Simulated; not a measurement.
# Mg6Ag8, PBE: a self-consistent calculation at fixed positions

Program: an electronic-structure code (development build), plane waves with its own PAW datasets. The system is an isolated atom, molecule or cluster in a periodic box.

## Input

Lengths are in Å, energies in eV and positions fractional. Keys for the starting density, mixing and convergence are left out.

```yaml
crystal:
  lattice:
    - [15.228739, 0.0, 0.0]
    - [0.0, 15.4356, 0.0]
    - [0.0, 0.0, 14.815615]
  atoms:
    - { symbol: Mg, position: [0.499600954, 0.505699774, 0.507665832] }
    - { symbol: Ag, position: [0.452519923, 0.451574732, 0.316798725] }
    - { symbol: Ag, position: [0.350496746, 0.381368815, 0.503517851] }
    - { symbol: Ag, position: [0.343241695, 0.575168586, 0.597539393] }
    - { symbol: Ag, position: [0.53315436, 0.536126914, 0.683201275] }
    - { symbol: Mg, position: [0.691795364, 0.462274684, 0.598982243] }
    - { symbol: Mg, position: [0.308204636, 0.523569808, 0.407821921] }
    - { symbol: Ag, position: [0.448162881, 0.643444569, 0.407220525] }
    - { symbol: Ag, position: [0.649866015, 0.422678795, 0.419095124] }
    - { symbol: Mg, position: [0.595916838, 0.572151379, 0.328075538] }
    - { symbol: Ag, position: [0.63115248, 0.609170419, 0.504505601] }
    - { symbol: Ag, position: [0.541605963, 0.347539744, 0.596436967] }
    - { symbol: Mg, position: [0.49349649, 0.695925782, 0.591401688] }
    - { symbol: Mg, position: [0.504054605, 0.304074218, 0.415298897] }
kpoints:
  mp_grid: { grid: [1, 1, 1], shift: [0.0, 0.0, 0.0] }
magnetization:
  spin_polarized: false
scf:
  occupations: { method: fermi_dirac, width: 0.076 }
  lower_state_search: "off"
hamiltonian:
  pseudopotentials: { kind: paw }
  xc: pbe
basis:
  ecutwfc: 420
```

## Result

- Free energy: -72257.8867 eV per cell, -5161.2776 eV per atom (its zero depends on the PAW datasets)
- Energy extrapolated to zero smearing: -72257.8614 eV per cell
- Valence electrons: 212
- k-points at the start of the run: 1
- Spin: not polarised

Electrons near each atom are the smooth valence density's integral over a sphere (radii in Å: Mg 1.40, Ag 1.40). The spheres may overlap, only waves up to 11 Å⁻¹ are summed, and the values aren't ionic charges.

| Atom | Electrons |
|---|---|
| Mg 1 | 9.07 |
| Ag 2 | 17.95 |
| Ag 3 | 17.92 |
| Ag 4 | 17.89 |
| Ag 5 | 17.93 |
| Mg 6 | 8.77 |
| Mg 7 | 8.80 |
| Ag 8 | 17.99 |
| Ag 9 | 17.96 |
| Mg 10 | 8.86 |
| Ag 11 | 18.03 |
| Ag 12 | 17.92 |
| Mg 13 | 8.76 |
| Mg 14 | 8.76 |

Long-wave Fourier components of the smooth valence density, as its integral over the cell times exp(-iG·r), in electrons:

| h k l | d, Å | Re | Im |
|---|---|---|---|
| 0 1 0 | 15.436 | -164 | 0.69 |
| 1 0 0 | 15.229 | -161 | 0.76 |
| 0 0 1 | 14.816 | -162 | -4.50 |
| 1 1 0 | 10.841 | 124 | -2.88 |
| 1 -1 0 | 10.841 | 119 | 0.21 |
| 0 1 1 | 10.689 | 117 | 5.38 |
| 0 1 -1 | 10.689 | 127 | -3.62 |
| 1 0 1 | 10.619 | 117 | 4.29 |
| 1 0 -1 | 10.619 | 123 | -3.63 |
| 1 1 1 | 8.749 | -82.3 | -0.02 |
| 1 1 -1 | 8.749 | -94.5 | 1.60 |
| 1 -1 1 | 8.749 | -86.4 | -7.16 |
| 1 -1 -1 | 8.749 | -85.2 | 7.06 |
| 0 2 0 | 7.718 | 63.5 | -4.01 |

This state isn't known to be the ground state.
